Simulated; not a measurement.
# Cu2Sc2O4, revPBE: a self-consistent calculation at fixed positions

Program: an electronic-structure code (development build), plane waves with its own PAW datasets. The cell is strained, with displaced atoms. It was generated, and needn't be a real material.

## Input

Lengths are in Å, energies in eV and positions fractional. Keys for the starting density, mixing and convergence are left out.

```yaml
crystal:
  lattice:
    - [1.786844, 2.667318, 0.041771]
    - [-1.681278, 2.60637, -0.018118]
    - [0.212242, 0.048395, 11.398763]
  atoms:
    - { symbol: Cu, position: [0.33161, 0.343176, 0.256385], spin: 1.0 }
    - { symbol: Cu, position: [0.654469, 0.625431, 0.752055], spin: 1.0 }
    - { symbol: Sc, position: [0.013078, 0.99053, 0.999627], spin: 0.0 }
    - { symbol: Sc, position: [0.966414, 0.00189, 0.496912], spin: 0.0 }
    - { symbol: O, position: [0.329419, 0.337272, 0.092591], spin: 0.0 }
    - { symbol: O, position: [0.643699, 0.74225, 0.586392], spin: 0.0 }
    - { symbol: O, position: [0.406496, 0.30381, 0.420523], spin: 0.0 }
    - { symbol: O, position: [0.716887, 0.631408, 0.916751], spin: 0.0 }
kpoints:
  mp_grid: { grid: [6, 6, 2], shift: [0.0, 0.5, 0.0] }
magnetization:
  spin_polarized: true
scf:
  occupations: { method: methfessel_paxton, width: 0.0211 }
hamiltonian:
  pseudopotentials: { kind: paw }
  xc: revpbe
total_charge: 1
basis:
  ecutwfc: 420
```

## Result

- Free energy: -19826.8088 eV per cell, -2478.3511 eV per atom (its zero depends on the PAW datasets)
- Energy extrapolated to zero smearing: -19826.8087 eV per cell
- Valence electrons: 83
- k-points at the start of the run: 36
- Spin: collinear
- Total spin moment of the cell: about 1.0 μB

Electrons near each atom are the smooth valence density's integral over a sphere (radii in Å: Cu 1.40, Sc 1.40, O 0.95). The spheres may overlap, only waves up to 11 Å⁻¹ are summed, and the values aren't ionic charges. The spin moments are the program's own, from other spheres that don't overlap.

| Atom | Electrons | Spin moment, μB |
|---|---|---|
| Cu 1 | 18.58 | 0.34 |
| Cu 2 | 18.47 | 0.33 |
| Sc 3 | 9.94 | 0.00 |
| Sc 4 | 10.34 | 0.00 |
| O 5 | 5.70 | 0.07 |
| O 6 | 5.73 | 0.07 |
| O 7 | 5.75 | 0.05 |
| O 8 | 5.74 | 0.05 |

Long-wave Fourier components of the smooth valence density, as its integral over the cell times exp(-iG·r), in electrons:

| h k l | d, Å | Re | Im |
|---|---|---|---|
| 0 0 1 | 11.393 | -0.70 | -0.24 |
| 0 0 2 | 5.697 | -5.84 | 1.65 |
| 0 0 3 | 3.798 | 0.31 | -0.41 |
| 1 0 0 | 2.946 | -12.5 | 1.63 |
| 1 0 1 | 2.877 | -27.9 | -1.52 |
| 0 0 4 | 2.848 | 30.7 | -1.48 |
| 0 1 0 | 2.847 | -12.6 | -1.74 |
| 1 0 -1 | 2.829 | 34.2 | -1.31 |
| 0 1 -1 | 2.778 | 26.4 | 2.47 |
| 0 1 1 | 2.746 | -31.9 | -1.30 |
| 1 0 2 | 2.655 | 19.8 | 2.11 |
| 1 1 0 | 2.635 | -6.20 | 1.23 |
| 1 0 -2 | 2.581 | 22.2 | 2.20 |
| 0 1 -2 | 2.572 | 23.1 | 3.82 |

This state isn't known to be the ground state.
